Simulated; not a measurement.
# Y6Ga6Mg5, a composed functional: a self-consistent calculation at fixed positions

Program: an electronic-structure code (development build), plane waves with its own PAW datasets. The cell is a crystal's, with a point defect. It was generated, and needn't be a real material.

## Input

Lengths are in Å, energies in eV and positions fractional. Keys for the starting density, mixing and convergence are left out.

```yaml
crystal:
  lattice:
    - [3.636078, 6.31639, 0.002838]
    - [-3.779767, 6.401342, 4.482467]
    - [3.686781, -6.34367, 4.323887]
  atoms:
    - { symbol: "Y", position: [0.56838, 0.449564, 0.027381] }
    - { symbol: "Y", position: [0.537379, 0.958893, 0.511823] }
    - { symbol: "Y", position: [0.438724, 0.249124, 0.238005] }
    - { symbol: "Y", position: [0.417316, 0.75567, 0.731802] }
    - { symbol: "Y", position: [0.014197, 0.057918, 0.486405] }
    - { symbol: "Y", position: [0.980835, 0.54016, 0.962812] }
    - { symbol: Ga, position: [0.323808, 0.668783, 0.315258] }
    - { symbol: Ga, position: [0.355783, 0.156159, 0.835862] }
    - { symbol: Ga, position: [0.680748, 0.826897, 0.173877] }
    - { symbol: Ga, position: [0.677562, 0.331951, 0.67621] }
    - { symbol: Ga, position: [0.013173, 0.250451, 0.264697] }
    - { symbol: Ga, position: [0.985054, 0.743665, 0.736249] }
    - { symbol: Mg, position: [0.238936, 0.375321, 0.607375] }
    - { symbol: Mg, position: [0.767027, 0.031278, 0.034391] }
    - { symbol: Mg, position: [0.739627, 0.514358, 0.499893] }
    - { symbol: Mg, position: [0.008722, 0.619166, 0.390802] }
    - { symbol: Mg, position: [0.006461, 0.115561, 0.895023] }
kpoints:
  mp_grid: { grid: [3, 3, 3], shift: [0.0, 0.5, 0.0] }
magnetization:
  spin_polarized: false
scf:
  occupations: { method: fermi_dirac }
  lower_state_search: "off"
hamiltonian:
  pseudopotentials: { kind: paw }
  xc: { exchange: { rpbe: 0.19, b88: 0.81 }, correlation: lyp }
basis:
  ecutwfc: 420
```

## Result

- Free energy: -55553.0823 eV per cell, -3267.8284 eV per atom (its zero depends on the PAW datasets)
- Energy extrapolated to zero smearing: -55552.9402 eV per cell
- Valence electrons: 194
- k-points at the start of the run: 14
- Spin: not polarised

Electrons near each atom are the smooth valence density's integral over a sphere (radii in Å: Y 1.40, Ga 1.40, Mg 1.40). The spheres may overlap, only waves up to 11 Å⁻¹ are summed, and the values aren't ionic charges.

| Atom | Electrons |
|---|---|
| Y 1 | 8.83 |
| Y 2 | 8.83 |
| Y 3 | 8.85 |
| Y 4 | 8.83 |
| Y 5 | 8.85 |
| Y 6 | 8.83 |
| Ga 7 | 12.13 |
| Ga 8 | 12.22 |
| Ga 9 | 12.04 |
| Ga 10 | 12.14 |
| Ga 11 | 12.15 |
| Ga 12 | 12.04 |
| Mg 13 | 9.04 |
| Mg 14 | 9.01 |
| Mg 15 | 9.04 |
| Mg 16 | 9.02 |
| Mg 17 | 8.94 |

Long-wave Fourier components of the smooth valence density, as its integral over the cell times exp(-iG·r), in electrons:

| h k l | d, Å | Re | Im |
|---|---|---|---|
| 0 1 0 | 7.343 | -6.36 | -8.18 |
| 0 0 1 | 7.177 | -8.57 | 3.36 |
| 0 1 -1 | 6.413 | 5.21 | -10.6 |
| 1 1 -1 | 6.343 | -1.82 | 4.30 |
| 1 0 0 | 6.330 | 4.60 | 7.96 |
| 1 1 0 | 5.616 | -6.59 | 3.38 |
| 1 0 -1 | 5.612 | -6.55 | 8.97 |
| 0 1 1 | 4.402 | 18.4 | -4.99 |
| 1 2 -1 | 4.263 | -3.93 | -4.07 |
| 1 -1 0 | 4.252 | 3.09 | 1.67 |
| 1 1 -2 | 4.195 | -10.3 | -4.22 |
| 1 0 1 | 4.189 | 2.55 | 9.37 |
| 0 2 -1 | 3.884 | 6.63 | -8.50 |
| 0 1 -2 | 3.809 | 1.81 | -8.15 |

This state isn't known to be the ground state.
